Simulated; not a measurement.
# Zn3Ti, PBE: a self-consistent calculation at fixed positions

Program: an electronic-structure code (development build), plane waves with its own PAW datasets. The cell is strained, with displaced atoms. It was generated, and needn't be a real material.

## Input

Lengths are in Å, energies in eV and positions fractional. Keys for the starting density, mixing and convergence are left out.

```yaml
crystal:
  lattice:
    - [3.941081, 0.035613, -0.003871]
    - [0.035613, 4.012068, -0.027132]
    - [-0.003871, -0.027132, 3.911403]
  atoms:
    - { symbol: Zn, position: [0.990881, 0.518069, 0.499267] }
    - { symbol: Zn, position: [0.494319, 0.002526, 0.502372] }
    - { symbol: Zn, position: [0.501142, 0.502077, 0.01784] }
    - { symbol: Ti, position: [0.017975, 0.991383, 0.99243] }
kpoints:
  mp_grid: { grid: [5, 5, 5], shift: [0.0, 0.5, 0.5] }
magnetization:
  spin_polarized: false
scf:
  occupations: { method: fermi_dirac }
  lower_state_search: "off"
hamiltonian:
  pseudopotentials: { kind: paw }
  xc: pbe
basis:
  ecutwfc: 420
```

## Result

- Free energy: -12457.5143 eV per cell, -3114.3786 eV per atom (its zero depends on the PAW datasets)
- Energy extrapolated to zero smearing: -12457.4648 eV per cell
- Valence electrons: 48
- k-points at the start of the run: 63
- Spin: not polarised

Electrons near each atom are the smooth valence density's integral over a sphere (radii in Å: Zn 1.40, Ti 1.40). The spheres may overlap, only waves up to 11 Å⁻¹ are summed, and the values aren't ionic charges.

| Atom | Electrons |
|---|---|
| Zn 1 | 11.34 |
| Zn 2 | 11.35 |
| Zn 3 | 11.33 |
| Ti 4 | 10.77 |

Long-wave Fourier components of the smooth valence density, as its integral over the cell times exp(-iG·r), in electrons:

| h k l | d, Å | Re | Im |
|---|---|---|---|
| 0 1 0 | 4.011 | -0.74 | 1.56 |
| 1 0 0 | 3.941 | -0.90 | -0.72 |
| 0 0 1 | 3.911 | -0.90 | -0.55 |
| 1 1 0 | 2.837 | -1.27 | -0.27 |
| 0 1 -1 | 2.820 | -1.29 | -1.71 |
| 1 -1 0 | 2.786 | -1.27 | -2.89 |
| 0 1 1 | 2.781 | -1.32 | 1.07 |
| 1 0 -1 | 2.778 | -1.35 | -1.95 |
| 1 0 1 | 2.773 | -1.26 | 0.18 |
| 1 1 -1 | 2.308 | 26.9 | -0.13 |
| 1 1 1 | 2.284 | 26.6 | -1.32 |
| 1 -1 1 | 2.278 | 26.5 | 0.08 |
| 1 -1 -1 | 2.260 | 26.2 | 1.28 |
| 0 2 0 | 2.006 | 23.7 | -1.28 |

This state isn't known to be the ground state.
